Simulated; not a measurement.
# Na3SO4F, a composed functional: a self-consistent calculation at fixed positions

Program: an electronic-structure code (development build), plane waves with its own PAW datasets. The cell is disordered. It was generated, and needn't be a real material.

## Input

Lengths are in Å, energies in eV and positions fractional. Keys for the starting density, mixing and convergence are left out.

```yaml
crystal:
  lattice:
    - [4.652087, 0.441741, -0.47118]
    - [0.567167, 4.459327, -0.19615]
    - [0.738596, 0.465472, 6.275522]
  atoms:
    - { symbol: Na, position: [0.354113, 0.959735, 0.603245] }
    - { symbol: Na, position: [0.922289, 0.647413, 0.874885] }
    - { symbol: Na, position: [0.542951, 0.466455, 0.257178] }
    - { symbol: S, position: [0.009649, 0.870066, 0.258985] }
    - { symbol: O, position: [0.048778, 0.390304, 0.393006] }
    - { symbol: O, position: [0.125002, 0.095858, 0.954413] }
    - { symbol: O, position: [0.617358, 0.165463, 0.93312] }
    - { symbol: O, position: [0.826315, 0.100142, 0.522632] }
    - { symbol: F, position: [0.633623, 0.437068, 0.633846] }
kpoints:
  mp_grid: { grid: [4, 4, 3], shift: [0.5, 0.0, 0.5] }
magnetization:
  spin_polarized: false
scf:
  occupations: { method: cold, width: 0.0419 }
  lower_state_search: "off"
hamiltonian:
  pseudopotentials: { kind: paw }
  xc: { exchange: r2scan, correlation: pbe }
basis:
  ecutwfc: 500
```

## Result

- Free energy: -8443.5811 eV per cell, -938.1757 eV per atom (its zero depends on the PAW datasets)
- Energy extrapolated to zero smearing: -8443.5818 eV per cell
- Valence electrons: 64
- k-points at the start of the run: 24
- Spin: not polarised

Electrons near each atom are the smooth valence density's integral over a sphere (radii in Å: Na 1.40, S 1.32, O 0.95, F 0.96). The spheres may overlap, only waves up to 11 Å⁻¹ are summed, and the values aren't ionic charges.

| Atom | Electrons |
|---|---|
| Na 1 | 8.27 |
| Na 2 | 8.25 |
| Na 3 | 8.29 |
| S 4 | 4.99 |
| O 5 | 5.35 |
| O 6 | 5.32 |
| O 7 | 5.27 |
| O 8 | 5.37 |
| F 9 | 6.66 |

Long-wave Fourier components of the smooth valence density, as its integral over the cell times exp(-iG·r), in electrons:

| h k l | d, Å | Re | Im |
|---|---|---|---|
| 0 0 1 | 6.329 | -5.18 | 3.85 |
| 1 0 0 | 4.579 | 1.85 | 6.91 |
| 0 1 0 | 4.383 | -0.58 | -7.17 |
| 1 0 1 | 3.734 | 2.41 | -0.17 |
| 1 0 -1 | 3.686 | 7.36 | 1.17 |
| 0 1 1 | 3.673 | -0.93 | 9.66 |
| 1 1 0 | 3.588 | 7.13 | -3.91 |
| 0 1 -1 | 3.538 | 2.19 | -4.11 |
| 1 1 1 | 3.182 | -1.91 | 0.61 |
| 0 0 2 | 3.165 | 3.88 | 4.58 |
| 1 1 -1 | 3.065 | -8.05 | 14.6 |
| 1 -1 0 | 2.865 | 0.13 | -14.7 |
| 1 -1 -1 | 2.628 | -3.85 | 2.15 |
| 1 0 2 | 2.620 | 3.99 | 13.8 |

This state isn't known to be the ground state.
